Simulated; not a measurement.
# BaB2O5Cu, PBE: a self-consistent calculation at fixed positions

Program: an electronic-structure code (development build), plane waves with its own PAW datasets. The cell is disordered. It was generated, and needn't be a real material.

## Input

Lengths are in Å, energies in eV and positions fractional. Keys for the starting density, mixing and convergence are left out.

```yaml
crystal:
  lattice:
    - [4.411382, -0.132953, 0.332738]
    - [0.059473, 4.246554, 0.110654]
    - [-0.088119, 0.724934, 6.428527]
  atoms:
    - { symbol: Ba, position: [0.126487, 0.062287, 0.564298] }
    - { symbol: B, position: [0.078525, 0.729981, 0.143222] }
    - { symbol: B, position: [0.533433, 0.009948, 0.115048] }
    - { symbol: O, position: [0.843207, 0.338112, 0.131021] }
    - { symbol: O, position: [0.471047, 0.554259, 0.069832] }
    - { symbol: O, position: [0.566905, 0.719959, 0.796777] }
    - { symbol: O, position: [0.606876, 0.168429, 0.819123] }
    - { symbol: O, position: [0.91935, 0.503188, 0.829323] }
    - { symbol: Cu, position: [0.64239, 0.598894, 0.389536] }
kpoints:
  mp_grid: { grid: [4, 4, 3], shift: [0.5, 0.0, 0.5] }
magnetization:
  spin_polarized: false
scf:
  occupations: { method: fermi_dirac }
  lower_state_search: "off"
hamiltonian:
  pseudopotentials: { kind: paw }
  xc: pbe
basis:
  ecutwfc: 420
```

## Result

- Free energy: -15704.3495 eV per cell, -1744.9277 eV per atom (its zero depends on the PAW datasets)
- Energy extrapolated to zero smearing: -15704.2569 eV per cell
- Valence electrons: 65
- k-points at the start of the run: 24
- Spin: not polarised

Electrons near each atom are the smooth valence density's integral over a sphere (radii in Å: Ba 1.40, B 1.15, O 0.95, Cu 1.40). The spheres may overlap, only waves up to 11 Å⁻¹ are summed, and the values aren't ionic charges.

| Atom | Electrons |
|---|---|
| Ba 1 | 7.38 |
| B 2 | 2.14 |
| B 3 | 2.18 |
| O 4 | 5.40 |
| O 5 | 5.40 |
| O 6 | 5.29 |
| O 7 | 5.37 |
| O 8 | 5.32 |
| Cu 9 | 18.28 |

Long-wave Fourier components of the smooth valence density, as the integral over the cell of the density times exp(-iG·r), in electrons:

| h k l | d, Å | Re | Im |
|---|---|---|---|
| 0 0 1 | 6.397 | -1.68 | -3.00 |
| 1 0 0 | 4.417 | -12.9 | 19.4 |
| 0 1 0 | 4.207 | -17.5 | 7.11 |
| 0 1 1 | 3.763 | 4.13 | 3.53 |
| 1 0 1 | 3.742 | 5.65 | 1.97 |
| 1 0 -1 | 3.537 | -3.53 | -5.41 |
| 0 1 -1 | 3.310 | -4.54 | -15.6 |
| 0 0 2 | 3.198 | -1.75 | 11.1 |
| 1 -1 0 | 3.081 | 9.56 | -4.07 |
| 1 1 0 | 3.013 | 3.30 | -22.9 |
| 1 1 1 | 2.887 | -7.44 | 4.67 |
| 1 -1 -1 | 2.843 | -14.8 | 14.4 |
| 0 1 2 | 2.736 | -10.8 | -10.5 |
| 1 -1 1 | 2.713 | -17.3 | -4.54 |

This state isn't known to be the ground state.
